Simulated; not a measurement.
# ScTiO3, a composed functional: a self-consistent calculation at fixed positions

Program: an electronic-structure code (development build), plane waves with its own PAW datasets. The cell is a known structure type with other elements put in, at an estimated volume. It was generated, and needn't be a real material.

## Input

Lengths are in Å, energies in eV and positions fractional. Keys for the starting density, mixing and convergence are left out.

```yaml
crystal:
  lattice:
    - [3.66682383, 0.0, 0.0]
    - [0.0, 3.66682383, 0.0]
    - [0.0, 0.0, 3.66682383]
  atoms:
    - { symbol: Sc, position: [0.5, 0.5, 0.5], spin: 0.0 }
    - { symbol: Ti, position: [0.0, 0.0, 0.0], spin: 1.0 }
    - { symbol: O, position: [0.5, 0.0, 0.0], spin: 0.0 }
    - { symbol: O, position: [0.0, 0.5, 0.0], spin: 0.0 }
    - { symbol: O, position: [0.0, 0.0, 0.5], spin: 0.0 }
kpoints:
  mp_grid: { grid: [5, 5, 5], shift: [0, 0, 0] }
magnetization:
  spin_polarized: true
scf:
  occupations: { method: fermi_dirac }
hamiltonian:
  pseudopotentials: { kind: paw }
  xc:
    exchange: pbe
    correlation: pbe
    exx: { coeff: 0.297, omega: 0.114 }
basis:
  ecutwfc: 420
```

## Result

- Free energy: -6342.3648 eV per cell, -1268.4730 eV per atom (its zero depends on the PAW datasets)
- Energy extrapolated to zero smearing: -6342.3572 eV per cell
- Valence electrons: 41
- k-points at the start of the run: 10
- Spin: collinear
- Total spin moment of the cell: about -0.9 μB

Electrons near each atom are the smooth valence density's integral over a sphere (radii in Å: Sc 1.40, Ti 1.40, O 0.95). The spheres may overlap, only waves up to 11 Å⁻¹ are summed, and the values aren't ionic charges. The spin moments are the program's own, from other spheres that don't overlap.

| Atom | Electrons | Spin moment, μB |
|---|---|---|
| Sc 1 | 9.35 | -0.61 |
| Ti 2 | 13.49 | -0.05 |
| O 3 | 5.91 | 0.00 |
| O 4 | 5.91 | 0.01 |
| O 5 | 5.91 | 0.00 |

Long-wave Fourier components of the smooth valence density, as the integral over the cell of the density times exp(-iG·r), in electrons:

| h k l | d, Å | Re | Im |
|---|---|---|---|
| 0 0 1 | 3.667 | 6.03 | 0.00 |
| 0 1 0 | 3.667 | 5.89 | 0.00 |
| 1 0 0 | 3.667 | 6.03 | 0.00 |
| 0 1 1 | 2.593 | 7.83 | 0.00 |
| 0 1 -1 | 2.593 | 7.83 | 0.00 |
| 1 0 1 | 2.593 | 7.67 | 0.00 |
| 1 0 -1 | 2.593 | 7.67 | 0.00 |
| 1 1 0 | 2.593 | 7.83 | 0.00 |
| 1 -1 0 | 2.593 | 7.83 | 0.00 |
| 1 1 1 | 2.117 | -9.28 | 0.00 |
| 1 1 -1 | 2.117 | -9.28 | 0.00 |
| 1 -1 1 | 2.117 | -9.28 | 0.00 |
| 1 -1 -1 | 2.117 | -9.28 | 0.00 |
| 0 0 2 | 1.833 | 15.9 | 0.00 |

This state isn't known to be the ground state. A hybrid can settle in a wrong state on a partly filled d or f shell, so these values are doubtful.
